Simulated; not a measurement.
# CdHgO2Ag3Bi3B6, r2SCAN: a self-consistent calculation at fixed positions

Program: an electronic-structure code (development build), plane waves with its own PAW datasets. The cell is a stack of two films. It was generated, and needn't be a real material.

## Input

Lengths are in Å, energies in eV and positions fractional. Keys for the starting density, mixing and convergence are left out.

```yaml
crystal:
  lattice:
    - [3.507522, -0.043873, 0.109456]
    - [1.705804, 3.14597, 0.01347]
    - [0.75212, -0.324305, 24.980827]
  atoms:
    - { symbol: Cd, position: [0.299241, 0.523546, 0.198691] }
    - { symbol: Hg, position: [0.845421, 0.962848, 0.09014] }
    - { symbol: O, position: [0.634296, 0.829375, 0.023426] }
    - { symbol: O, position: [0.961289, 0.213221, 0.153863] }
    - { symbol: Ag, position: [0.336029, 0.815998, 0.529794] }
    - { symbol: Ag, position: [0.678195, 0.194822, 0.656368] }
    - { symbol: Ag, position: [0.028487, 0.486566, 0.406757] }
    - { symbol: Bi, position: [0.38599, 0.807509, 0.900585] }
    - { symbol: Bi, position: [0.724042, 0.120228, 0.26404] }
    - { symbol: Bi, position: [0.051403, 0.479471, 0.780896] }
    - { symbol: B, position: [0.327685, 0.806382, 0.343738] }
    - { symbol: B, position: [0.363617, 0.772894, 0.720498] }
    - { symbol: B, position: [0.712986, 0.160991, 0.476184] }
    - { symbol: B, position: [0.081641, 0.486067, 0.59563] }
    - { symbol: B, position: [0.700925, 0.088524, 0.841841] }
    - { symbol: B, position: [0.065608, 0.531084, 0.962611] }
kpoints:
  mp_grid: { grid: [6, 6, 1], shift: [0.5, 0.5, 0.5] }
magnetization:
  spin_polarized: false
scf:
  occupations: { method: fermi_dirac }
  lower_state_search: "off"
hamiltonian:
  pseudopotentials: { kind: paw }
  xc: r2scan
total_charge: 1
basis:
  ecutwfc: 500
```

## Result

- Free energy: -84203.2353 eV per cell, -5262.7022 eV per atom (its zero depends on the PAW datasets)
- Energy extrapolated to zero smearing: -84203.1363 eV per cell
- Valence electrons: 171
- k-points at the start of the run: 18
- Spin: not polarised

Electrons near each atom are the smooth valence density's integral over a sphere (radii in Å: Cd 1.40, Hg 1.40, O 0.95, Ag 1.40, Bi 1.40, B 1.15). The spheres may overlap, only waves up to 11 Å⁻¹ are summed, and the values aren't ionic charges.

| Atom | Electrons |
|---|---|
| Cd 1 | 19.11 |
| Hg 2 | 18.72 |
| O 3 | 5.48 |
| O 4 | 5.65 |
| Ag 5 | 17.98 |
| Ag 6 | 17.93 |
| Ag 7 | 17.88 |
| Bi 8 | 12.95 |
| Bi 9 | 13.08 |
| Bi 10 | 12.92 |
| B 11 | 2.11 |
| B 12 | 2.36 |
| B 13 | 2.14 |
| B 14 | 2.13 |
| B 15 | 2.61 |
| B 16 | 2.17 |

Long-wave Fourier components of the smooth valence density, as its integral over the cell times exp(-iG·r), in electrons:

| h k l | d, Å | Re | Im |
|---|---|---|---|
| 0 0 1 | 24.939 | -1.88 | -13.2 |
| 0 0 2 | 12.470 | -7.90 | -18.0 |
| 0 0 3 | 8.313 | -18.8 | -0.81 |
| 0 0 4 | 6.235 | -6.48 | 11.1 |
| 0 0 5 | 4.988 | 1.73 | -10.5 |
| 0 0 6 | 4.157 | -13.9 | -16.2 |
| 0 0 7 | 3.563 | -26.8 | 22.8 |
| 0 1 0 | 3.166 | -0.45 | 4.92 |
| 0 1 -1 | 3.151 | 13.2 | 2.94 |
| 0 1 1 | 3.131 | 10.9 | 11.4 |
| 0 0 8 | 3.117 | -2.19 | -41.1 |
| 1 0 1 | 3.101 | -0.19 | -0.62 |
| 1 0 0 | 3.099 | 5.19 | -0.40 |
| 0 1 -2 | 3.087 | 27.4 | 46.2 |

This state isn't known to be the ground state.
